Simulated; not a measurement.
# Te2OsSc6, PBE: a self-consistent calculation at fixed positions

Program: an electronic-structure code (development build), plane waves with its own PAW datasets. The cell matches entry 4344168 of the Crystallography Open Database, at 1.008 times its volume per atom.

## Input

Lengths are in Å, energies in eV and positions fractional. Keys for the starting density, mixing and convergence are left out.

```yaml
crystal:
  lattice:
    - [7.646629, 0.0, 0.0]
    - [-3.823314, 6.622179, 0.0]
    - [0.0, 0.0, 3.873944]
  atoms:
    - { symbol: Te, position: [0.3333, 0.6667, 0.0] }
    - { symbol: Te, position: [0.6667, 0.3333, 0.0] }
    - { symbol: Os, position: [0.0, 0.0, 0.5] }
    - { symbol: Sc, position: [0.6126, 0.0, 0.5] }
    - { symbol: Sc, position: [0.3874, 0.3874, 0.5] }
    - { symbol: Sc, position: [1.0, 0.6126, 0.5] }
    - { symbol: Sc, position: [0.2386, 0.0, 0.0] }
    - { symbol: Sc, position: [0.7614, 0.7614, 0.0] }
    - { symbol: Sc, position: [0.0, 0.2386, 0.0] }
kpoints:
  mp_grid: { grid: [3, 3, 5], shift: [0.0, 0.0, 0.0] }
magnetization:
  spin_polarized: false
scf:
  occupations: { method: fermi_dirac }
  lower_state_search: "off"
hamiltonian:
  pseudopotentials: { kind: paw }
  xc: pbe
basis:
  ecutwfc: 420
```

## Result

- Free energy: -38165.7837 eV per cell, -4240.6426 eV per atom (its zero depends on the PAW datasets)
- Energy extrapolated to zero smearing: -38165.6278 eV per cell
- Valence electrons: 114
- k-points at the start of the run: 12
- Spin: not polarised

Electrons near each atom are the smooth valence density's integral over a sphere (radii in Å: Te 1.40, Os 1.40, Sc 1.40). The spheres may overlap, only waves up to 11 Å⁻¹ are summed, and the values aren't ionic charges.

| Atom | Electrons |
|---|---|
| Te 1 | 14.28 |
| Te 2 | 14.28 |
| Os 3 | 14.97 |
| Sc 4 | 9.52 |
| Sc 5 | 9.52 |
| Sc 6 | 9.52 |
| Sc 7 | 9.73 |
| Sc 8 | 9.73 |
| Sc 9 | 9.73 |

Long-wave Fourier components of the smooth valence density, as its integral over the cell times exp(-iG·r), in electrons:

| h k l | d, Å | Re | Im |
|---|---|---|---|
| 1 0 0 | 6.622 | 6.23 | 0.00 |
| 0 1 0 | 6.622 | 6.23 | 0.00 |
| 1 -1 0 | 6.622 | 6.21 | 0.00 |
| 0 0 1 | 3.874 | 11.2 | 0.00 |
| 1 1 0 | 3.823 | 16.9 | 3.26 |
| 2 -1 0 | 3.823 | 16.9 | -3.26 |
| 1 -2 0 | 3.823 | 16.9 | 3.26 |
| 0 1 1 | 3.344 | -8.89 | 0.00 |
| 0 1 -1 | 3.344 | -8.89 | 0.00 |
| 1 0 1 | 3.344 | -8.89 | 0.00 |
| 1 0 -1 | 3.344 | -8.89 | 0.00 |
| 1 -1 1 | 3.344 | -8.90 | 0.00 |
| 1 -1 -1 | 3.344 | -8.90 | 0.00 |
| 2 0 0 | 3.311 | 1.92 | 0.00 |

This state isn't known to be the ground state.
